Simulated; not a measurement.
# Br2Rh2O4F4, PBE with spin-orbit coupling: a self-consistent calculation at fixed positions

Program: an electronic-structure code (development build), plane waves with its own PAW datasets. The cell is a known structure type with other elements put in, at an estimated volume. It was generated, and needn't be a real material.

## Input

Lengths are in Å, energies in eV and positions fractional. Keys for the starting density, mixing and convergence are left out.

```yaml
crystal:
  lattice:
    - [3.178483, 3.336657, 0.0]
    - [3.178483, -3.336657, 0.0]
    - [0.0, 0.0, -6.743778]
  atoms:
    - { symbol: Br, position: [0.53831, 0.46169, 0.75] }
    - { symbol: Br, position: [0.46169, 0.53831, 0.25] }
    - { symbol: Rh, position: [0.0, 0.0, 0.0] }
    - { symbol: Rh, position: [0.0, 0.0, 0.5] }
    - { symbol: O, position: [0.6881, 0.3119, 0.9388] }
    - { symbol: O, position: [0.3119, 0.6881, 0.4388] }
    - { symbol: O, position: [0.3119, 0.6881, 0.0612] }
    - { symbol: O, position: [0.6881, 0.3119, 0.5612] }
    - { symbol: F, position: [0.248, 0.1736, 0.75] }
    - { symbol: F, position: [0.752, 0.8264, 0.25] }
    - { symbol: F, position: [0.1736, 0.248, 0.25] }
    - { symbol: F, position: [0.8264, 0.752, 0.75] }
kpoints:
  mp_grid: { grid: [4, 4, 3], shift: [0.5, 0.5, 0.0] }
magnetization:
  noncollinear: true
  spin_orbit: true
scf:
  occupations: { method: gaussian, width: 0.2985 }
hamiltonian:
  pseudopotentials: { kind: paw_fr }
  xc: pbe
basis:
  ecutwfc: 420
```

## Result

- Free energy: -23856.5326 eV per cell, -1988.0444 eV per atom (its zero depends on the PAW datasets)
- Energy extrapolated to zero smearing: -23856.3431 eV per cell
- Valence electrons: 100
- k-points at the start of the run: 12
- Spin: spinor wavefunctions, with every site's spin moment under 0.01 μB

Electrons near each atom are the smooth valence density's integral over a sphere (radii in Å: Br 1.40, Rh 1.40, O 0.95, F 0.96). The spheres may overlap, only waves up to 11 Å⁻¹ are summed, and the values aren't ionic charges.

| Atom | Electrons |
|---|---|
| Br 1 | 8.48 |
| Br 2 | 8.48 |
| Rh 3 | 16.17 |
| Rh 4 | 16.17 |
| O 5 | 5.84 |
| O 6 | 5.84 |
| O 7 | 5.84 |
| O 8 | 5.84 |
| F 9 | 6.78 |
| F 10 | 6.78 |
| F 11 | 6.78 |
| F 12 | 6.78 |

Long-wave Fourier components of the smooth valence density, as its integral over the cell times exp(-iG·r), in electrons:

| h k l | d, Å | Re | Im |
|---|---|---|---|
| 1 0 0 | 4.603 | 16.8 | 0.00 |
| 0 1 0 | 4.603 | 16.8 | 0.00 |
| 1 0 1 | 3.802 | -7.22 | 0.00 |
| 1 0 -1 | 3.802 | 7.22 | 0.00 |
| 0 1 1 | 3.802 | 7.22 | 0.00 |
| 0 1 -1 | 3.802 | -7.22 | 0.00 |
| 0 0 2 | 3.372 | 8.33 | 0.00 |
| 1 -1 0 | 3.337 | 35.2 | 0.00 |
| 1 1 0 | 3.179 | 26.6 | 0.00 |
| 1 -1 1 | 2.991 | 16.4 | 0.00 |
| 1 -1 -1 | 2.991 | -16.4 | 0.00 |
| 0 1 2 | 2.720 | 14.3 | 0.00 |
| 0 1 -2 | 2.720 | 14.3 | 0.00 |
| 1 0 2 | 2.720 | 14.3 | 0.00 |

This state isn't known to be the ground state.
